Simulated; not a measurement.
# VF3K, a composed functional: a self-consistent calculation at fixed positions

Program: an electronic-structure code (development build), plane waves with its own PAW datasets. The cell is strained, with displaced atoms. It was generated, and needn't be a real material.

## Input

Lengths are in Å, energies in eV and positions fractional. Keys for the starting density, mixing and convergence are left out.

```yaml
crystal:
  lattice:
    - [4.078738, 0.00882, -0.042901]
    - [0.00882, 4.043597, 0.009576]
    - [-0.042901, 0.009576, 4.193315]
  atoms:
    - { symbol: V, position: [0.496447, 0.483647, 0.499687] }
    - { symbol: F, position: [0.503312, 0.480108, 0.981433] }
    - { symbol: F, position: [0.969449, 0.483248, 0.493941] }
    - { symbol: F, position: [0.509652, 0.002933, 0.481281] }
    - { symbol: K, position: [0.018167, 0.020375, 0.993267] }
kpoints:
  mp_grid: { grid: [3, 3, 3], shift: [0, 0, 0] }
magnetization:
  spin_polarized: false
scf:
  occupations: { method: fermi_dirac }
hamiltonian:
  pseudopotentials: { kind: paw }
  xc:
    exchange: pbe
    correlation: pbe
    exx: { coeff: 0.18, omega: 0.151 }
basis:
  ecutwfc: 420
```

## Result

The hybrid ran on the mesh above. Its free energy and density were then corrected to a 5×5×4 mesh, by adding the change that a PBE run showed between the two meshes.

- Free energy: -6877.6236 eV per cell, -1375.5247 eV per atom (its zero depends on the PAW datasets)
- Valence electrons: 43
- k-points at the start of the run: 14
- Spin: not polarised

Electrons near each atom are the smooth valence density's integral over a sphere (radii in Å: V 1.40, F 0.96, K 1.40). The spheres may overlap, only waves up to 11 Å⁻¹ are summed, and the values aren't ionic charges.

| Atom | Electrons |
|---|---|
| V 1 | 12.53 |
| F 2 | 6.76 |
| F 3 | 6.78 |
| F 4 | 6.78 |
| K 5 | 7.84 |

Long-wave Fourier components of the smooth valence density, as its integral over the cell times exp(-iG·r), in electrons:

| h k l | d, Å | Re | Im |
|---|---|---|---|
| 0 0 1 | 4.193 | -9.85 | 0.01 |
| 1 0 0 | 4.078 | -9.94 | 0.75 |
| 0 1 0 | 4.043 | -9.76 | -3.37 |
| 1 0 -1 | 2.954 | 7.71 | -1.66 |
| 0 1 1 | 2.917 | 7.93 | -0.61 |
| 0 1 -1 | 2.904 | 7.42 | 1.05 |
| 1 0 1 | 2.893 | 7.74 | -1.62 |
| 1 1 0 | 2.878 | 7.69 | -0.73 |
| 1 -1 0 | 2.865 | 7.44 | -1.61 |
| 1 -1 -1 | 2.385 | 10.9 | -1.30 |
| 1 1 -1 | 2.385 | 10.8 | -1.72 |
| 1 1 1 | 2.360 | 10.6 | 1.09 |
| 1 -1 1 | 2.346 | 11.0 | 1.59 |
| 0 0 2 | 2.096 | 21.7 | 2.58 |

This state isn't known to be the ground state.
